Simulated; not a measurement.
# PCa3Cl3Ge, PBE: a self-consistent calculation at fixed positions

Program: an electronic-structure code (development build), plane waves with its own PAW datasets. The cell is a crystal's, with a point defect. It was generated, and needn't be a real material.

## Input

Lengths are in Å, energies in eV and positions fractional. Keys for the starting density, mixing and convergence are left out.

```yaml
crystal:
  lattice:
    - [6.005148, 0.220144, 0.035388]
    - [0.220144, 5.574332, 0.01603]
    - [0.035388, 0.01603, 5.932256]
  atoms:
    - { symbol: P, position: [0.989957, 0.988193, 0.989345] }
    - { symbol: Ca, position: [0.498525, 0.000825, 0.987222] }
    - { symbol: Ca, position: [0.988, 0.493084, 0.005993] }
    - { symbol: Ca, position: [0.991877, 0.995488, 0.499525] }
    - { symbol: Cl, position: [0.987536, 0.502307, 0.497134] }
    - { symbol: Cl, position: [0.49432, 0.999364, 0.511328] }
    - { symbol: Cl, position: [0.506581, 0.504963, 0.026823] }
    - { symbol: Ge, position: [0.544861, 0.538195, 0.55423] }
kpoints:
  mp_grid: { grid: [3, 3, 3], shift: [0.5, 0.5, 0.5] }
magnetization:
  spin_polarized: false
scf:
  occupations: { method: cold, width: 0.1614 }
  lower_state_search: "off"
hamiltonian:
  pseudopotentials: { kind: paw }
  xc: pbe
total_charge: -2
basis:
  ecutwfc: 420
```

## Result

- Free energy: -13733.0468 eV per cell, -1716.6309 eV per atom (its zero depends on the PAW datasets)
- Energy extrapolated to zero smearing: -13733.0424 eV per cell
- Valence electrons: 72
- k-points at the start of the run: 14
- Spin: not polarised

Electrons near each atom are the smooth valence density's integral over a sphere (radii in Å: P 1.39, Ca 1.40, Cl 1.28, Ge 1.40). The spheres may overlap, only waves up to 11 Å⁻¹ are summed, and the values aren't ionic charges.

| Atom | Electrons |
|---|---|
| P 1 | 4.58 |
| Ca 2 | 8.54 |
| Ca 3 | 8.58 |
| Ca 4 | 8.53 |
| Cl 5 | 6.31 |
| Cl 6 | 6.30 |
| Cl 7 | 6.30 |
| Ge 8 | 12.78 |

Long-wave Fourier components of the smooth valence density, as its integral over the cell times exp(-iG·r), in electrons:

| h k l | d, Å | Re | Im |
|---|---|---|---|
| 1 0 0 | 5.992 | -5.65 | 5.22 |
| 0 0 1 | 5.932 | -5.46 | 4.17 |
| 0 1 0 | 5.562 | -5.81 | 3.35 |
| 1 1 0 | 4.240 | 1.16 | -6.37 |
| 1 0 1 | 4.240 | 0.60 | -6.55 |
| 1 0 -1 | 4.191 | 2.69 | 1.30 |
| 0 1 1 | 4.068 | 0.86 | -4.11 |
| 0 1 -1 | 4.048 | 2.67 | -1.33 |
| 1 -1 0 | 3.930 | 2.66 | -1.28 |
| 1 1 1 | 3.469 | -10.7 | 5.98 |
| 1 1 -1 | 3.430 | -14.1 | 2.05 |
| 1 -1 1 | 3.283 | -13.5 | 2.78 |
| 1 -1 -1 | 3.270 | -13.8 | -1.99 |
| 2 0 0 | 2.996 | 37.1 | -2.90 |

This state isn't known to be the ground state.
